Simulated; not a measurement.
# Na2Y, PBE: a self-consistent calculation at fixed positions

Program: an electronic-structure code (development build), plane waves with its own PAW datasets. The cell is a known structure type with other elements put in, at an estimated volume. It was generated, and needn't be a real material.

## Input

Lengths are in Å, energies in eV and positions fractional. Keys for the starting density, mixing and convergence are left out.

```yaml
crystal:
  lattice:
    - [4.83307, 0.0, 0.0]
    - [-2.416535, 4.185565, 0.0]
    - [0.0, 0.0, 3.465911]
  atoms:
    - { symbol: Na, position: [0.3333, 0.6667, 0.4783] }
    - { symbol: Na, position: [0.6667, 0.3333, 0.5217] }
    - { symbol: "Y", position: [0.0, 0.0, 0.0] }
kpoints:
  mp_grid: { grid: [4, 4, 5], shift: [0.0, 0.0, 0.5] }
magnetization:
  spin_polarized: false
scf:
  occupations: { method: fermi_dirac }
  lower_state_search: "off"
hamiltonian:
  pseudopotentials: { kind: paw }
  xc: pbe
basis:
  ecutwfc: 420
```

## Result

- Free energy: -6819.5682 eV per cell, -2273.1894 eV per atom (its zero depends on the PAW datasets)
- Energy extrapolated to zero smearing: -6819.5299 eV per cell
- Valence electrons: 29
- k-points at the start of the run: 27
- Spin: not polarised

Electrons near each atom are the smooth valence density's integral over a sphere (radii in Å: Na 1.40, Y 1.40). The spheres may overlap, only waves up to 11 Å⁻¹ are summed, and the values aren't ionic charges.

| Atom | Electrons |
|---|---|
| Na 1 | 8.53 |
| Na 2 | 8.53 |
| Y 3 | 8.91 |

Long-wave Fourier components of the smooth valence density, as its integral over the cell times exp(-iG·r), in electrons:

| h k l | d, Å | Re | Im |
|---|---|---|---|
| 0 1 0 | 4.186 | -0.34 | 0.00 |
| 1 0 0 | 4.186 | -0.34 | 0.00 |
| 1 -1 0 | 4.186 | -0.34 | 0.00 |
| 0 0 1 | 3.466 | -7.93 | 0.00 |
| 0 1 1 | 2.670 | 12.2 | 0.00 |
| 0 1 -1 | 2.670 | 9.21 | 0.00 |
| 1 0 1 | 2.670 | 9.21 | 0.00 |
| 1 0 -1 | 2.670 | 12.2 | 0.00 |
| 1 -1 1 | 2.670 | 12.2 | 0.00 |
| 1 -1 -1 | 2.670 | 9.22 | 0.00 |
| 1 1 0 | 2.417 | 16.0 | 0.00 |
| 1 -2 0 | 2.417 | 16.0 | 0.00 |
| 2 -1 0 | 2.417 | 16.0 | 0.00 |
| 0 2 0 | 2.093 | -2.27 | 0.00 |

This state isn't known to be the ground state.
